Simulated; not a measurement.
# H8O16Se4, a composed functional: a self-consistent calculation at fixed positions

Program: an electronic-structure code (development build), plane waves with its own PAW datasets. The cell is disordered. It was generated, and needn't be a real material.

## Input

Lengths are in Å, energies in eV and positions fractional. Keys for the starting density, mixing and convergence are left out.

```yaml
crystal:
  lattice:
    - [6.823779, 2.002117, 1.191272]
    - [-0.133438, 8.035109, -0.364756]
    - [-0.369485, -0.238105, 7.482034]
  atoms:
    - { symbol: H, position: [0.57088, 0.535099, 0.044631] }
    - { symbol: H, position: [0.409051, 0.9612, 0.592463] }
    - { symbol: H, position: [0.442981, 0.267813, 0.116057] }
    - { symbol: H, position: [0.183716, 0.961156, 0.527589] }
    - { symbol: H, position: [0.378918, 0.494356, 0.350367] }
    - { symbol: H, position: [0.524157, 0.358152, 0.917889] }
    - { symbol: H, position: [0.974189, 0.554452, 0.143398] }
    - { symbol: H, position: [0.349842, 0.278726, 0.351533] }
    - { symbol: O, position: [0.959919, 0.972409, 0.733069] }
    - { symbol: O, position: [0.354446, 0.008515, 0.303576] }
    - { symbol: O, position: [0.59124, 0.093245, 0.464215] }
    - { symbol: O, position: [0.280562, 0.516309, 0.087834] }
    - { symbol: O, position: [0.615623, 0.107048, 0.785239] }
    - { symbol: O, position: [0.593878, 0.538482, 0.531953] }
    - { symbol: O, position: [0.929858, 0.024026, 0.421615] }
    - { symbol: O, position: [0.744833, 0.774912, 0.437392] }
    - { symbol: Se, position: [0.514435, 0.784748, 0.847596] }
    - { symbol: Se, position: [0.878726, 0.347186, 0.787801] }
    - { symbol: Se, position: [0.756545, 0.299418, 0.222076] }
    - { symbol: Se, position: [0.851309, 0.873909, 0.083023] }
    - { symbol: O, position: [0.271778, 0.223948, 0.614824] }
    - { symbol: O, position: [0.491894, 0.702274, 0.283799] }
    - { symbol: O, position: [0.993661, 0.499924, 0.413484] }
    - { symbol: O, position: [0.141479, 0.748342, 0.312266] }
    - { symbol: O, position: [0.92996, 0.679252, 0.700904] }
    - { symbol: O, position: [0.222771, 0.495914, 0.784181] }
    - { symbol: O, position: [0.16683, 0.233537, 0.155776] }
    - { symbol: O, position: [0.262819, 0.708898, 0.593342] }
kpoints:
  mp_grid: { grid: [3, 3, 3], shift: [0.5, 0.0, 0.0] }
magnetization:
  spin_polarized: false
scf:
  occupations: { method: fermi_dirac }
  lower_state_search: "off"
hamiltonian:
  pseudopotentials: { kind: paw }
  xc:
    exchange: { pbe: { weight: 1.0, kappa: 0.692, mu: 0.1806 } }
    correlation: pbe
basis:
  ecutwfc: 420
```

## Result

- Free energy: -30842.9408 eV per cell, -1101.5336 eV per atom (its zero depends on the PAW datasets)
- Energy extrapolated to zero smearing: -30842.3603 eV per cell
- Valence electrons: 168
- k-points at the start of the run: 14
- Spin: not polarised

Electrons near each atom are the smooth valence density's integral over a sphere (radii in Å: H 0.66, O 0.95, Se 1.40). The spheres may overlap, only waves up to 11 Å⁻¹ are summed, and the values aren't ionic charges.

| Atom | Electrons |
|---|---|
| H 1 | 0.37 |
| H 2 | 0.33 |
| H 3 | 0.36 |
| H 4 | 0.32 |
| H 5 | 0.32 |
| H 6 | 0.36 |
| H 7 | 0.33 |
| H 8 | 0.33 |
| O 9 | 5.08 |
| O 10 | 5.08 |
| O 11 | 5.06 |
| O 12 | 5.13 |
| O 13 | 5.09 |
| O 14 | 5.09 |
| O 15 | 5.09 |
| O 16 | 5.03 |
| Se 17 | 14.25 |
| Se 18 | 14.21 |
| Se 19 | 14.27 |
| Se 20 | 14.24 |
| O 21 | 5.10 |
| O 22 | 5.08 |
| O 23 | 5.06 |
| O 24 | 5.05 |
| O 25 | 5.05 |
| O 26 | 5.05 |
| O 27 | 5.11 |
| O 28 | 5.06 |

Long-wave Fourier components of the smooth valence density, as its integral over the cell times exp(-iG·r), in electrons:

| h k l | d, Å | Re | Im |
|---|---|---|---|
| 0 1 0 | 7.735 | -0.74 | 8.28 |
| 0 0 1 | 7.406 | -5.01 | -0.04 |
| 1 0 0 | 6.911 | 5.70 | 21.0 |
| 1 1 0 | 6.004 | 3.14 | -0.71 |
| 0 1 -1 | 5.664 | 3.64 | 5.36 |
| 1 0 1 | 5.428 | 2.09 | 5.79 |
| 0 1 1 | 5.082 | -4.10 | -5.71 |
| 1 0 -1 | 4.747 | -0.36 | 7.89 |
| 1 1 1 | 4.739 | 8.29 | -7.07 |
| 1 1 -1 | 4.592 | -7.17 | 12.0 |
| 1 -1 0 | 4.585 | -9.93 | 18.9 |
| 1 -1 1 | 4.196 | -6.09 | 9.30 |
| 0 2 0 | 3.867 | -18.3 | 14.1 |
| 1 2 0 | 3.835 | -14.3 | 9.68 |

This state isn't known to be the ground state.
